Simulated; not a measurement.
# Bi6V2, PBE: a self-consistent calculation at fixed positions

Program: an electronic-structure code (development build), plane waves with its own PAW datasets. The cell is a known structure type with other elements put in, at an estimated volume. It was generated, and needn't be a real material.

## Input

Lengths are in Å, energies in eV and positions fractional. Keys for the starting density, mixing and convergence are left out.

```yaml
crystal:
  lattice:
    - [5.694046, 0.0, 0.0]
    - [0.0, 5.694046, 0.0]
    - [0.0, 0.0, 5.694046]
  atoms:
    - { symbol: Bi, position: [0.25, 0.0, 0.5] }
    - { symbol: Bi, position: [0.5, 0.75, 0.0] }
    - { symbol: Bi, position: [0.75, 0.0, 0.5] }
    - { symbol: Bi, position: [0.5, 0.25, 0.0] }
    - { symbol: Bi, position: [0.0, 0.5, 0.75] }
    - { symbol: Bi, position: [0.0, 0.5, 0.25] }
    - { symbol: V, position: [0.0, 0.0, 0.0] }
    - { symbol: V, position: [0.5, 0.5, 0.5] }
kpoints:
  mp_grid: { grid: [3, 3, 3], shift: [0.0, 0.0, 0.0] }
magnetization:
  spin_polarized: false
scf:
  occupations: { method: fermi_dirac }
  lower_state_search: "off"
hamiltonian:
  pseudopotentials: { kind: paw }
  xc: pbe
basis:
  ecutwfc: 420
```

## Result

- Free energy: -80198.7700 eV per cell, -10024.8462 eV per atom (its zero depends on the PAW datasets)
- Energy extrapolated to zero smearing: -80198.6129 eV per cell
- Valence electrons: 116
- k-points at the start of the run: 4
- Spin: not polarised

Electrons near each atom are the smooth valence density's integral over a sphere (radii in Å: Bi 1.40, V 1.40). The spheres may overlap, only waves up to 11 Å⁻¹ are summed, and the values aren't ionic charges.

| Atom | Electrons |
|---|---|
| Bi 1 | 12.97 |
| Bi 2 | 12.97 |
| Bi 3 | 12.97 |
| Bi 4 | 12.97 |
| Bi 5 | 12.97 |
| Bi 6 | 12.97 |
| V 7 | 11.83 |
| V 8 | 11.83 |

Long-wave Fourier components of the smooth valence density, as its integral over the cell times exp(-iG·r), in electrons:

| h k l | d, Å | Re | Im |
|---|---|---|---|
| 0 1 1 | 4.026 | -0.53 | 0.00 |
| 0 1 -1 | 4.026 | -0.53 | 0.00 |
| 1 0 1 | 4.026 | -0.53 | 0.00 |
| 1 0 -1 | 4.026 | -0.53 | 0.00 |
| 1 1 0 | 4.026 | -0.53 | 0.00 |
| 1 -1 0 | 4.026 | -0.53 | 0.00 |
| 0 0 2 | 2.847 | 30.7 | 0.00 |
| 0 2 0 | 2.847 | 30.7 | 0.00 |
| 2 0 0 | 2.847 | 30.7 | 0.00 |
| 0 1 2 | 2.546 | 25.9 | 0.00 |
| 0 1 -2 | 2.546 | 25.9 | 0.00 |
| 0 2 1 | 2.546 | -25.9 | 0.00 |
| 0 2 -1 | 2.546 | -25.9 | 0.00 |
| 1 0 2 | 2.546 | -25.9 | 0.00 |

This state isn't known to be the ground state.
